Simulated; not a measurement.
# Sn2Na2Sc2, a composed functional: a self-consistent calculation at fixed positions

Program: an electronic-structure code (development build), plane waves with its own PAW datasets. The cell is a known structure type with other elements put in, at an estimated volume. It was generated, and needn't be a real material.

## Input

Lengths are in Å, energies in eV and positions fractional. Keys for the starting density, mixing and convergence are left out.

```yaml
crystal:
  lattice:
    - [1.788478, 3.097731, 0.0]
    - [-1.788478, 3.097731, 0.0]
    - [0.0, 0.0, 11.697547]
  atoms:
    - { symbol: Sn, position: [0.0, 0.0, 4.0e-05] }
    - { symbol: Sn, position: [0.0, 0.0, 0.50004] }
    - { symbol: Na, position: [0.3333, 0.3334, 0.2466] }
    - { symbol: Na, position: [0.6666, 0.6667, 0.7466] }
    - { symbol: Sc, position: [0.6667, 0.6666, 0.098] }
    - { symbol: Sc, position: [0.3334, 0.3333, 0.598] }
kpoints:
  mp_grid: { grid: [6, 6, 2], shift: [0.0, 0.0, 0.0] }
magnetization:
  spin_polarized: false
scf:
  occupations: { method: gaussian, width: 0.066 }
  lower_state_search: "off"
hamiltonian:
  pseudopotentials: { kind: paw }
  xc: { exchange: { slater: 0.25, b88: 0.75 }, correlation: pbe }
basis:
  ecutwfc: 420
```

## Result

- Free energy: -19173.9101 eV per cell, -3195.6517 eV per atom (its zero depends on the PAW datasets)
- Energy extrapolated to zero smearing: -19173.9006 eV per cell
- Valence electrons: 68
- k-points at the start of the run: 26
- Spin: not polarised

Electrons near each atom are the smooth valence density's integral over a sphere (radii in Å: Sn 1.40, Na 1.40, Sc 1.40). The spheres may overlap, only waves up to 11 Å⁻¹ are summed, and the values aren't ionic charges.

| Atom | Electrons |
|---|---|
| Sn 1 | 12.75 |
| Sn 2 | 12.75 |
| Na 3 | 8.45 |
| Na 4 | 8.45 |
| Sc 5 | 10.36 |
| Sc 6 | 10.36 |

Long-wave Fourier components of the smooth valence density, as its integral over the cell times exp(-iG·r), in electrons:

| h k l | d, Å | Re | Im |
|---|---|---|---|
| 0 0 2 | 5.849 | 14.0 | -18.3 |
| 0 1 0 | 3.098 | 3.57 | 0.00 |
| 1 0 0 | 3.098 | 3.57 | 0.00 |
| 1 1 0 | 3.098 | 3.58 | 0.00 |
| 0 1 1 | 2.994 | -5.16 | 8.79 |
| 0 1 -1 | 2.994 | 5.15 | 8.78 |
| 1 0 1 | 2.994 | -5.15 | 8.78 |
| 1 0 -1 | 2.994 | 5.16 | 8.79 |
| 1 1 1 | 2.994 | 5.15 | -8.78 |
| 1 1 -1 | 2.994 | -5.15 | -8.78 |
| 0 0 4 | 2.924 | 19.1 | -6.97 |
| 0 1 2 | 2.737 | 19.2 | 5.64 |
| 0 1 -2 | 2.737 | 19.2 | -5.64 |
| 1 0 2 | 2.737 | 19.2 | 5.64 |

This state isn't known to be the ground state.
